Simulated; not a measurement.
# Si4Pt3S4, r2SCAN: a self-consistent calculation at fixed positions

Program: an electronic-structure code (development build), plane waves with its own PAW datasets. The cell is a crystal's, with a point defect. It was generated, and needn't be a real material.

## Input

Lengths are in Å, energies in eV and positions fractional. Keys for the starting density, mixing and convergence are left out.

```yaml
crystal:
  lattice:
    - [5.739144, 0.039115, -0.0752]
    - [0.039485, 5.935981, 0.072798]
    - [-0.074912, 0.071839, 5.748335]
  atoms:
    - { symbol: Si, position: [0.369401, 0.119373, 0.581701] }
    - { symbol: Si, position: [0.629201, 0.872347, 0.117571] }
    - { symbol: Si, position: [0.086916, 0.115002, 0.147239] }
    - { symbol: Si, position: [0.830554, 0.889806, 0.635777] }
    - { symbol: Pt, position: [0.009398, 0.74148, 0.98312] }
    - { symbol: Pt, position: [0.986104, 0.244432, 0.478152] }
    - { symbol: Pt, position: [0.551913, 0.243238, 0.052949] }
    - { symbol: S, position: [0.619272, 0.36483, 0.418161] }
    - { symbol: S, position: [0.405484, 0.610913, 0.866725] }
    - { symbol: S, position: [0.905147, 0.408991, 0.882351] }
    - { symbol: S, position: [0.081713, 0.630832, 0.390351] }
kpoints:
  mp_grid: { grid: [3, 3, 3], shift: [0.0, 0.0, 0.5] }
magnetization:
  spin_polarized: false
scf:
  occupations: { method: gaussian, width: 0.1441 }
  lower_state_search: "off"
hamiltonian:
  pseudopotentials: { kind: paw }
  xc: r2scan
basis:
  ecutwfc: 500
```

## Result

- Free energy: -43790.7365 eV per cell, -3980.9760 eV per atom (its zero depends on the PAW datasets)
- Energy extrapolated to zero smearing: -43790.7293 eV per cell
- Valence electrons: 94
- k-points at the start of the run: 14
- Spin: not polarised

Electrons near each atom are the smooth valence density's integral over a sphere (radii in Å: Si 1.40, Pt 1.40, S 1.32). The spheres may overlap, only waves up to 11 Å⁻¹ are summed, and the values aren't ionic charges.

| Atom | Electrons |
|---|---|
| Si 1 | 3.18 |
| Si 2 | 3.34 |
| Si 3 | 3.60 |
| Si 4 | 3.21 |
| Pt 5 | 17.46 |
| Pt 6 | 17.58 |
| Pt 7 | 17.22 |
| S 8 | 5.70 |
| S 9 | 5.28 |
| S 10 | 5.65 |
| S 11 | 5.35 |

Long-wave Fourier components of the smooth valence density, as its integral over the cell times exp(-iG·r), in electrons:

| h k l | d, Å | Re | Im |
|---|---|---|---|
| 0 1 0 | 5.934 | -5.54 | -15.1 |
| 0 0 1 | 5.745 | 13.1 | -4.80 |
| 1 0 0 | 5.737 | 16.7 | 7.20 |
| 0 1 1 | 4.180 | -9.33 | 13.1 |
| 1 1 0 | 4.154 | 7.24 | 13.4 |
| 1 0 -1 | 4.114 | -12.9 | -0.35 |
| 1 -1 0 | 4.096 | -9.73 | -12.8 |
| 0 1 -1 | 4.077 | 7.17 | 17.0 |
| 1 0 1 | 4.007 | -9.82 | 4.38 |
| 1 -1 -1 | 3.394 | -0.58 | -28.7 |
| 1 1 -1 | 3.369 | -1.90 | 29.1 |
| 1 1 1 | 3.364 | 4.35 | 26.9 |
| 1 -1 1 | 3.280 | -7.60 | -24.9 |
| 0 2 0 | 2.967 | -30.8 | -3.35 |

This state isn't known to be the ground state.
